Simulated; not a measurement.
# Ca2Cu2F8, a composed functional: a self-consistent calculation at fixed positions

Program: an electronic-structure code (development build), plane waves with its own PAW datasets. The cell is strained, with displaced atoms. It was generated, and needn't be a real material.

## Input

Lengths are in Å, energies in eV and positions fractional. Keys for the starting density, mixing and convergence are left out.

```yaml
crystal:
  lattice:
    - [-0.114391, 5.342269, -0.025846]
    - [5.397585, -0.114391, -0.00494]
    - [2.646338, 2.638743, -4.987993]
  atoms:
    - { symbol: Ca, position: [0.253123, 0.25011, 0.503885] }
    - { symbol: Ca, position: [0.76063, 0.75245, 0.488747] }
    - { symbol: Cu, position: [0.510413, 0.998701, 0.0003] }
    - { symbol: Cu, position: [0.007425, 0.501031, 0.005716] }
    - { symbol: F, position: [0.812123, 0.299365, 0.747116] }
    - { symbol: F, position: [0.304293, 0.457409, 0.733557] }
    - { symbol: F, position: [0.439019, 0.941599, 0.749503] }
    - { symbol: F, position: [0.936388, 0.79738, 0.749925] }
    - { symbol: F, position: [0.696617, 0.551925, 0.259469] }
    - { symbol: F, position: [0.201565, 0.700123, 0.250441] }
    - { symbol: F, position: [0.047061, 0.197562, 0.253263] }
    - { symbol: F, position: [0.551397, 0.0447, 0.252262] }
kpoints:
  mp_grid: { grid: [4, 4, 4], shift: [0.5, 0.5, 0.5] }
magnetization:
  spin_polarized: false
scf:
  occupations: { method: fermi_dirac }
  lower_state_search: "off"
hamiltonian:
  pseudopotentials: { kind: paw }
  xc: { exchange: { rpw86: 0.32, slater: 0.68 }, correlation: lda }
basis:
  ecutwfc: 420
```

## Result

- Free energy: -23232.9595 eV per cell, -1936.0800 eV per atom (its zero depends on the PAW datasets)
- Energy extrapolated to zero smearing: -23232.8382 eV per cell
- Valence electrons: 114
- k-points at the start of the run: 32
- Spin: not polarised

Electrons near each atom are the smooth valence density's integral over a sphere (radii in Å: Ca 1.40, Cu 1.40, F 0.96). The spheres may overlap, only waves up to 11 Å⁻¹ are summed, and the values aren't ionic charges.

| Atom | Electrons |
|---|---|
| Ca 1 | 8.62 |
| Ca 2 | 8.64 |
| Cu 3 | 19.74 |
| Cu 4 | 19.27 |
| F 5 | 6.75 |
| F 6 | 6.73 |
| F 7 | 6.72 |
| F 8 | 6.72 |
| F 9 | 6.74 |
| F 10 | 6.75 |
| F 11 | 6.74 |
| F 12 | 6.75 |

Long-wave Fourier components of the smooth valence density, as its integral over the cell times exp(-iG·r), in electrons:

| h k l | d, Å | Re | Im |
|---|---|---|---|
| 0 0 1 | 4.972 | 16.9 | -0.98 |
| 0 1 1 | 4.746 | 1.14 | 0.66 |
| 0 1 0 | 4.737 | -0.01 | 1.20 |
| 1 0 1 | 4.723 | 0.72 | 0.33 |
| 1 0 0 | 4.684 | 0.51 | 0.39 |
| 1 -1 0 | 3.878 | -27.8 | 2.48 |
| 1 1 1 | 3.716 | -27.2 | 1.62 |
| 1 -1 1 | 3.066 | -41.1 | 2.11 |
| 1 -1 -1 | 3.050 | -40.6 | 1.36 |
| 1 1 2 | 2.989 | -38.3 | 3.51 |
| 1 1 0 | 2.965 | -39.6 | 1.14 |
| 1 0 2 | 2.829 | -2.38 | -0.66 |
| 0 1 2 | 2.827 | -1.43 | 1.01 |
| 0 1 -1 | 2.821 | 0.41 | 0.33 |

This state isn't known to be the ground state.
